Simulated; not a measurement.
# OsPbSb4, a composed functional: a self-consistent calculation at fixed positions

Program: an electronic-structure code (development build), plane waves with its own PAW datasets. The cell is a crystal's, with a point defect. It was generated, and needn't be a real material.

## Input

Lengths are in Å, energies in eV and positions fractional. Keys for the starting density, mixing and convergence are left out.

```yaml
crystal:
  lattice:
    - [6.354123, 0.096203, 0.237484]
    - [0.108286, 7.328897, -0.011913]
    - [0.128349, -0.00572, 3.387289]
  atoms:
    - { symbol: Os, position: [0.016467, 0.996021, 0.033871] }
    - { symbol: Pb, position: [0.49398, 0.496005, 0.508452] }
    - { symbol: Sb, position: [0.164959, 0.366166, 0.006014] }
    - { symbol: Sb, position: [0.828353, 0.625949, 0.000708] }
    - { symbol: Sb, position: [0.685128, 0.152738, 0.505692] }
    - { symbol: Sb, position: [0.336459, 0.85466, 0.530347] }
kpoints:
  mp_grid: { grid: [3, 3, 5], shift: [0.5, 0.5, 0.0] }
magnetization:
  spin_polarized: false
scf:
  occupations: { method: fermi_dirac, width: 0.0384 }
  lower_state_search: "off"
hamiltonian:
  pseudopotentials: { kind: paw }
  xc: { exchange: { b88: 0.87, rpw86: 0.13 }, correlation: lda }
basis:
  ecutwfc: 420
```

## Result

- Free energy: -49832.7760 eV per cell, -8305.4627 eV per atom (its zero depends on the PAW datasets)
- Energy extrapolated to zero smearing: -49832.7626 eV per cell
- Valence electrons: 90
- k-points at the start of the run: 23
- Spin: not polarised

Electrons near each atom are the smooth valence density's integral over a sphere (radii in Å: Os 1.40, Pb 1.40, Sb 1.40). The spheres may overlap, only waves up to 11 Å⁻¹ are summed, and the values aren't ionic charges.

| Atom | Electrons |
|---|---|
| Os 1 | 14.57 |
| Pb 2 | 12.37 |
| Sb 3 | 13.20 |
| Sb 4 | 13.17 |
| Sb 5 | 13.13 |
| Sb 6 | 13.15 |

Long-wave Fourier components of the smooth valence density, as its integral over the cell times exp(-iG·r), in electrons:

| h k l | d, Å | Re | Im |
|---|---|---|---|
| 0 1 0 | 7.326 | -0.32 | -0.77 |
| 1 0 0 | 6.338 | 3.02 | -0.83 |
| 1 1 0 | 4.867 | 10.8 | -2.36 |
| 1 -1 0 | 4.724 | 6.92 | -0.49 |
| 0 2 0 | 3.663 | 12.5 | 1.22 |
| 0 0 1 | 3.380 | 1.70 | 0.08 |
| 1 2 0 | 3.214 | 35.7 | -2.23 |
| 2 0 0 | 3.169 | -3.02 | -0.34 |
| 1 -2 0 | 3.131 | -28.2 | -0.60 |
| 1 0 1 | 3.080 | 34.7 | -4.79 |
| 0 1 -1 | 3.075 | -5.00 | 1.38 |
| 0 1 1 | 3.063 | -7.46 | -0.41 |
| 2 1 0 | 2.941 | -20.5 | 0.10 |
| 1 0 -1 | 2.893 | 31.4 | 2.27 |

This state isn't known to be the ground state.
